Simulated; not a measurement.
# YbTe, PBE: a self-consistent calculation at fixed positions

Program: an electronic-structure code (development build), plane waves with its own PAW datasets. The cell is strained, with displaced atoms. It was generated, and needn't be a real material.

## Input

Lengths are in Å, energies in eV and positions fractional. Keys for the starting density, mixing and convergence are left out.

```yaml
crystal:
  lattice:
    - [0.005766, 3.114791, 3.121778]
    - [3.19776, -0.015296, 3.142841]
    - [3.200161, 3.138254, -0.017697]
  atoms:
    - { symbol: Yb, position: [0.977621, 0.013313, 0.006879] }
    - { symbol: Te, position: [0.495381, 0.514936, 0.493328] }
kpoints:
  mp_grid: { grid: [5, 5, 5], shift: [0.0, 0.5, 0.5] }
magnetization:
  spin_polarized: false
scf:
  occupations: { method: gaussian, width: 0.1157 }
hamiltonian:
  pseudopotentials: { kind: paw }
  xc: pbe
basis:
  ecutwfc: 420
```

## Result

- Free energy: -20778.0221 eV per cell, -10389.0111 eV per atom (its zero depends on the PAW datasets)
- Energy extrapolated to zero smearing: -20778.0202 eV per cell
- Valence electrons: 40
- k-points at the start of the run: 63
- Spin: not polarised

Electrons near each atom are the smooth valence density's integral over a sphere (radii in Å: Yb 1.40, Te 1.40). The spheres may overlap, only waves up to 11 Å⁻¹ are summed, and the values aren't ionic charges.

| Atom | Electrons |
|---|---|
| Yb 1 | 22.03 |
| Te 2 | 14.26 |

Long-wave Fourier components of the smooth valence density, as the integral over the cell of the density times exp(-iG·r), in electrons:

| h k l | d, Å | Re | Im |
|---|---|---|---|
| 0 0 1 | 3.662 | 7.20 | -1.26 |
| 0 1 0 | 3.658 | 7.19 | -0.49 |
| 1 1 1 | 3.634 | 7.21 | 0.50 |
| 1 0 0 | 3.626 | 7.04 | 2.24 |
| 0 1 1 | 3.196 | 26.9 | -2.68 |
| 1 1 0 | 3.141 | 26.6 | 0.33 |
| 1 0 1 | 3.134 | 26.5 | 2.33 |
| 1 2 1 | 2.241 | 20.2 | -1.74 |
| 1 1 2 | 2.241 | 20.3 | -0.26 |
| 1 0 -1 | 2.239 | 20.0 | 2.36 |
| 1 -1 0 | 2.235 | 19.8 | 3.81 |
| 0 1 -1 | 2.232 | 20.1 | -1.47 |
| 2 1 1 | 2.205 | 19.8 | 2.07 |
| 0 1 2 | 1.924 | 5.73 | -1.89 |

This state isn't known to be the ground state.
